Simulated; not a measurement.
# AuZn, r2SCAN with spin-orbit coupling: a self-consistent calculation at fixed positions

Program: an electronic-structure code (development build), plane waves with its own PAW datasets. The cell is strained, with displaced atoms. It was generated, and needn't be a real material.

## Input

Lengths are in Å, energies in eV and positions fractional. Keys for the starting density, mixing and convergence are left out.

```yaml
crystal:
  lattice:
    - [3.162382, 0.032065, -0.026329]
    - [0.032065, 3.129949, 0.030003]
    - [-0.026329, 0.030003, 3.180436]
  atoms:
    - { symbol: Au, position: [0.032485, 0.046571, 0.014405] }
    - { symbol: Zn, position: [0.520005, 0.51825, 0.477323] }
kpoints:
  mp_grid: { grid: [6, 6, 6], shift: [0.0, 0.5, 0.0] }
magnetization:
  noncollinear: true
  spin_orbit: true
scf:
  occupations: { method: methfessel_paxton, width: 0.1449 }
hamiltonian:
  pseudopotentials: { kind: paw_fr }
  xc: r2scan
basis:
  ecutwfc: 500
```

## Result

- Free energy: -16462.3745 eV per cell, -8231.1873 eV per atom (its zero depends on the PAW datasets)
- Energy extrapolated to zero smearing: -16462.3746 eV per cell
- Valence electrons: 31
- k-points at the start of the run: 108
- Spin: spinor wavefunctions, with every site's spin moment under 0.01 μB

Electrons near each atom are the smooth valence density's integral over a sphere (radii in Å: Au 1.40, Zn 1.40). The spheres may overlap, only waves up to 11 Å⁻¹ are summed, and the values aren't ionic charges.

| Atom | Electrons |
|---|---|
| Au 1 | 17.94 |
| Zn 2 | 11.39 |

Long-wave Fourier components of the smooth valence density, as its integral over the cell times exp(-iG·r), in electrons:

| h k l | d, Å | Re | Im |
|---|---|---|---|
| 0 0 1 | 3.180 | 3.66 | -2.37 |
| 1 0 0 | 3.162 | 3.40 | -1.40 |
| 0 1 0 | 3.129 | 3.07 | -2.53 |
| 1 0 -1 | 2.261 | 15.2 | -2.83 |
| 0 1 1 | 2.252 | 14.8 | -2.96 |
| 1 1 0 | 2.247 | 14.2 | -5.67 |
| 1 0 1 | 2.223 | 14.9 | -2.29 |
| 0 1 -1 | 2.209 | 14.7 | -3.40 |
| 1 -1 0 | 2.201 | 15.0 | 0.65 |
| 1 1 1 | 1.837 | -0.92 | -2.76 |
| 1 1 -1 | 1.834 | -0.01 | -0.15 |
| 1 -1 -1 | 1.832 | 0.02 | 1.98 |
| 1 -1 1 | 1.789 | -0.05 | -0.78 |
| 0 0 2 | 1.590 | 9.31 | 0.67 |

This state isn't known to be the ground state.
